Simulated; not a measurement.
# La2Si2, r2SCAN: a self-consistent calculation at fixed positions

Program: an electronic-structure code (development build), plane waves with its own PAW datasets. The cell is a known structure type with other elements put in, then strained and with its atoms displaced. It was generated, and needn't be a real material.

## Input

Lengths are in Å, energies in eV and positions fractional. Keys for the starting density, mixing and convergence are left out.

```yaml
crystal:
  lattice:
    - [4.352365, 0.019114, -0.155464]
    - [2.151938, -5.614162, 0.0259]
    - [0.146367, 0.076917, -4.305176]
  atoms:
    - { symbol: La, position: [0.376585, 0.274914, 0.747172] }
    - { symbol: La, position: [0.637998, 0.731516, 0.260571] }
    - { symbol: Si, position: [0.064673, 0.842274, 0.757039] }
    - { symbol: Si, position: [0.94936, 0.127096, 0.245473] }
kpoints:
  mp_grid: { grid: [5, 3, 4], shift: [0.5, 0.5, 0.5] }
magnetization:
  spin_polarized: false
scf:
  occupations: { method: methfessel_paxton, width: 0.0139 }
  lower_state_search: "off"
hamiltonian:
  pseudopotentials: { kind: paw }
  xc: r2scan
basis:
  ecutwfc: 500
```

## Result

- Free energy: -13810.2526 eV per cell, -3452.5632 eV per atom (its zero depends on the PAW datasets)
- Energy extrapolated to zero smearing: -13810.2527 eV per cell
- Valence electrons: 30
- k-points at the start of the run: 30
- Spin: not polarised

Electrons near each atom are the smooth valence density's integral over a sphere (radii in Å: La 1.40, Si 1.40). The spheres may overlap, only waves up to 11 Å⁻¹ are summed, and the values aren't ionic charges.

| Atom | Electrons |
|---|---|
| La 1 | 8.22 |
| La 2 | 8.25 |
| Si 3 | 3.29 |
| Si 4 | 3.28 |

Long-wave Fourier components of the smooth valence density, as its integral over the cell times exp(-iG·r), in electrons:

| h k l | d, Å | Re | Im |
|---|---|---|---|
| 0 1 0 | 5.621 | 1.44 | 0.40 |
| 0 0 1 | 4.295 | -0.37 | -0.02 |
| 1 0 0 | 4.062 | -4.43 | 0.21 |
| 1 1 0 | 4.043 | -4.15 | 0.69 |
| 0 1 -1 | 3.473 | -7.18 | 0.24 |
| 0 1 1 | 3.355 | 7.10 | -0.63 |
| 1 0 1 | 3.073 | 7.14 | -0.49 |
| 1 1 1 | 3.023 | -7.02 | 0.48 |
| 1 1 -1 | 2.871 | 6.90 | -0.18 |
| 1 -1 0 | 2.847 | 6.30 | -0.20 |
| 1 0 -1 | 2.843 | -5.64 | 0.12 |
| 1 2 0 | 2.828 | 6.12 | -0.50 |
| 0 2 0 | 2.810 | -7.35 | 0.16 |
| 1 -1 1 | 2.457 | 3.70 | -0.28 |

This state isn't known to be the ground state.
